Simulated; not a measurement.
# Zr2Ru2Cl12, PBE: a self-consistent calculation at fixed positions

Program: an electronic-structure code (development build), plane waves with its own PAW datasets. The cell is a known structure type with other elements put in, then strained and with its atoms displaced. It was generated, and needn't be a real material.

## Input

Lengths are in Å, energies in eV and positions fractional. Keys for the starting density, mixing and convergence are left out.

```yaml
crystal:
  lattice:
    - [3.165781, 5.560074, -0.030371]
    - [-3.093597, 5.518399, -0.071213]
    - [0.076616, -0.110019, 11.691228]
  atoms:
    - { symbol: Zr, position: [0.660017, 0.664515, 0.753081] }
    - { symbol: Zr, position: [0.333858, 0.336233, 0.247395] }
    - { symbol: Ru, position: [0.986526, 0.009809, 0.750937] }
    - { symbol: Ru, position: [0.996758, 0.00797, 0.244377] }
    - { symbol: Cl, position: [0.324074, 0.984113, 0.631983] }
    - { symbol: Cl, position: [0.694588, 0.336614, 0.632183] }
    - { symbol: Cl, position: [0.974928, 0.690188, 0.632306] }
    - { symbol: Cl, position: [0.685201, 0.968328, 0.872445] }
    - { symbol: Cl, position: [0.981384, 0.313824, 0.86359] }
    - { symbol: Cl, position: [0.317707, 0.696012, 0.867417] }
    - { symbol: Cl, position: [0.668499, 0.021495, 0.366398] }
    - { symbol: Cl, position: [0.318058, 0.669004, 0.371326] }
    - { symbol: Cl, position: [0.045949, 0.281687, 0.367989] }
    - { symbol: Cl, position: [0.307024, 0.022811, 0.130185] }
    - { symbol: Cl, position: [0.028876, 0.667492, 0.130695] }
    - { symbol: Cl, position: [0.654418, 0.331719, 0.127502] }
kpoints:
  mp_grid: { grid: [4, 4, 2], shift: [0.5, 0.0, 0.0] }
magnetization:
  spin_polarized: false
scf:
  occupations: { method: fermi_dirac }
  lower_state_search: "off"
hamiltonian:
  pseudopotentials: { kind: paw }
  xc: pbe
basis:
  ecutwfc: 420
```

## Result

- Free energy: -33098.2597 eV per cell, -2068.6412 eV per atom (its zero depends on the PAW datasets)
- Energy extrapolated to zero smearing: -33098.2514 eV per cell
- Valence electrons: 140
- k-points at the start of the run: 16
- Spin: not polarised

Electrons near each atom are the smooth valence density's integral over a sphere (radii in Å: Zr 1.40, Ru 1.40, Cl 1.28). The spheres may overlap, only waves up to 11 Å⁻¹ are summed, and the values aren't ionic charges.

| Atom | Electrons |
|---|---|
| Zr 1 | 10.01 |
| Zr 2 | 10.00 |
| Ru 3 | 15.07 |
| Ru 4 | 14.97 |
| Cl 5 | 6.22 |
| Cl 6 | 6.29 |
| Cl 7 | 6.23 |
| Cl 8 | 6.25 |
| Cl 9 | 6.32 |
| Cl 10 | 6.25 |
| Cl 11 | 6.23 |
| Cl 12 | 6.22 |
| Cl 13 | 6.28 |
| Cl 14 | 6.26 |
| Cl 15 | 6.28 |
| Cl 16 | 6.23 |

Long-wave Fourier components of the smooth valence density, as its integral over the cell times exp(-iG·r), in electrons:

| h k l | d, Å | Re | Im |
|---|---|---|---|
| 0 0 1 | 11.689 | 1.19 | 0.30 |
| 0 0 2 | 5.845 | -51.9 | -0.81 |
| 1 1 0 | 5.538 | 21.9 | -1.42 |
| 1 0 0 | 5.480 | 20.2 | -0.41 |
| 0 1 0 | 5.418 | 21.2 | -1.41 |
| 1 1 -1 | 5.041 | -17.5 | 0.31 |
| 1 1 1 | 4.969 | 18.5 | 0.57 |
| 1 0 1 | 4.966 | -19.0 | 0.94 |
| 1 0 -1 | 4.957 | 19.4 | -0.72 |
| 0 1 -1 | 4.955 | 17.7 | 0.42 |
| 0 1 1 | 4.877 | -17.6 | 0.46 |
| 1 1 -2 | 4.058 | -16.8 | 1.37 |
| 0 1 -2 | 4.015 | -15.5 | 0.12 |
| 1 0 2 | 4.002 | -16.2 | -1.80 |

This state isn't known to be the ground state.
